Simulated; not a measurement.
# Se3Pb4, LDA: a self-consistent calculation at fixed positions

Program: an electronic-structure code (development build), plane waves with its own PAW datasets. The cell is a crystal's, with a point defect. It was generated, and needn't be a real material.

## Input

Lengths are in Å, energies in eV and positions fractional. Keys for the starting density, mixing and convergence are left out.

```yaml
crystal:
  lattice:
    - [-3.063913, 2.950191, 6.037018]
    - [3.196068, -3.245273, 6.250636]
    - [3.09649, 3.064231, -0.040732]
  atoms:
    - { symbol: Se, position: [0.237903, 0.750997, 0.500812] }
    - { symbol: Se, position: [0.751889, 0.253157, 0.495314] }
    - { symbol: Se, position: [0.749447, 0.755408, 0.983725] }
    - { symbol: Pb, position: [0.009525, 0.999333, 0.993106] }
    - { symbol: Pb, position: [0.998459, 0.498909, 0.50307] }
    - { symbol: Pb, position: [0.503245, 0.995191, 0.50659] }
    - { symbol: Pb, position: [0.492117, 0.506597, 0.991289] }
kpoints:
  mp_grid: { grid: [3, 3, 4], shift: [0.5, 0.0, 0.0] }
magnetization:
  spin_polarized: false
scf:
  occupations: { method: gaussian, width: 0.0412 }
  lower_state_search: "off"
hamiltonian:
  pseudopotentials: { kind: paw }
  xc: lda
basis:
  ecutwfc: 420
```

## Result

- Free energy: -62560.7208 eV per cell, -8937.2458 eV per atom (its zero depends on the PAW datasets)
- Energy extrapolated to zero smearing: -62560.7184 eV per cell
- Valence electrons: 104
- k-points at the start of the run: 19
- Spin: not polarised

Electrons near each atom are the smooth valence density's integral over a sphere (radii in Å: Se 1.40, Pb 1.40). The spheres may overlap, only waves up to 11 Å⁻¹ are summed, and the values aren't ionic charges.

| Atom | Electrons |
|---|---|
| Se 1 | 14.93 |
| Se 2 | 14.89 |
| Se 3 | 14.89 |
| Pb 4 | 11.86 |
| Pb 5 | 11.86 |
| Pb 6 | 11.86 |
| Pb 7 | 11.85 |

Long-wave Fourier components of the smooth valence density, as its integral over the cell times exp(-iG·r), in electrons:

| h k l | d, Å | Re | Im |
|---|---|---|---|
| 0 1 0 | 7.323 | 0.31 | 15.7 |
| 1 0 0 | 6.991 | 1.25 | 13.8 |
| 1 1 0 | 6.138 | 14.4 | 0.13 |
| 1 -1 0 | 4.399 | -13.2 | 0.05 |
| 0 0 1 | 4.356 | -13.2 | 2.62 |
| 1 2 0 | 3.782 | -2.22 | -12.7 |
| 0 1 -1 | 3.747 | 2.32 | 12.3 |
| 0 1 1 | 3.740 | -1.10 | 12.6 |
| 1 0 -1 | 3.730 | -0.35 | 11.2 |
| 1 0 1 | 3.664 | -1.89 | 10.6 |
| 0 2 0 | 3.662 | -1.16 | 1.46 |
| 2 1 0 | 3.643 | 1.93 | -13.9 |
| 1 1 -1 | 3.584 | -1.23 | 0.93 |
| 1 1 1 | 3.520 | -1.45 | -1.47 |

This state isn't known to be the ground state.
